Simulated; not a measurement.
# Mg2Al2Ba, a composed functional: a self-consistent calculation at fixed positions

Program: an electronic-structure code (development build), plane waves with its own PAW datasets. The cell is a known structure type with other elements put in, then strained and with its atoms displaced. It was generated, and needn't be a real material.

## Input

Lengths are in Å, energies in eV and positions fractional. Keys for the starting density, mixing and convergence are left out.

```yaml
crystal:
  lattice:
    - [2.185877, 3.783828, -0.001477]
    - [-2.18864, 3.785423, 0.003408]
    - [-0.008294, 0.001893, 7.419096]
  atoms:
    - { symbol: Mg, position: [0.338148, 0.293407, 0.600192] }
    - { symbol: Mg, position: [0.662226, 0.677628, 0.389367] }
    - { symbol: Al, position: [0.397269, 0.278565, 0.281156] }
    - { symbol: Al, position: [0.676415, 0.711232, 0.749969] }
    - { symbol: Ba, position: [0.980752, 0.991002, 0.991352] }
kpoints:
  mp_grid: { grid: [5, 5, 3], shift: [0.0, 0.0, 0.5] }
magnetization:
  spin_polarized: false
scf:
  occupations: { method: gaussian, width: 0.0395 }
  lower_state_search: "off"
hamiltonian:
  pseudopotentials: { kind: paw }
  xc:
    exchange: { pbe: { weight: 1.0, kappa: 0.516, mu: 0.1931 } }
    correlation: pbe
basis:
  ecutwfc: 420
```

## Result

- Free energy: -10811.3504 eV per cell, -2162.2701 eV per atom (its zero depends on the PAW datasets)
- Energy extrapolated to zero smearing: -10811.3493 eV per cell
- Valence electrons: 36
- k-points at the start of the run: 38
- Spin: not polarised

Electrons near each atom are the smooth valence density's integral over a sphere (radii in Å: Mg 1.40, Al 1.40, Ba 1.40). The spheres may overlap, only waves up to 11 Å⁻¹ are summed, and the values aren't ionic charges.

| Atom | Electrons |
|---|---|
| Mg 1 | 9.22 |
| Mg 2 | 9.18 |
| Al 3 | 2.17 |
| Al 4 | 2.13 |
| Ba 5 | 7.47 |

Long-wave Fourier components of the smooth valence density, as its integral over the cell times exp(-iG·r), in electrons:

| h k l | d, Å | Re | Im |
|---|---|---|---|
| 0 0 1 | 7.419 | -6.92 | 0.00 |
| 0 1 0 | 3.789 | -1.04 | -0.26 |
| 1 0 0 | 3.786 | -4.76 | 0.90 |
| 1 1 0 | 3.785 | -6.05 | 0.28 |
| 0 0 2 | 3.709 | 6.59 | 1.20 |
| 0 1 1 | 3.377 | 15.3 | 2.15 |
| 1 0 -1 | 3.375 | 3.76 | 0.14 |
| 1 1 1 | 3.372 | 5.15 | 0.47 |
| 0 1 -1 | 3.371 | 1.23 | -0.02 |
| 1 1 -1 | 3.371 | 17.4 | 1.44 |
| 1 0 1 | 3.370 | 17.0 | 1.56 |
| 0 1 2 | 2.654 | -10.3 | -1.69 |
| 1 0 -2 | 2.652 | 12.1 | -0.58 |
| 1 1 2 | 2.650 | 10.9 | 1.93 |

This state isn't known to be the ground state.
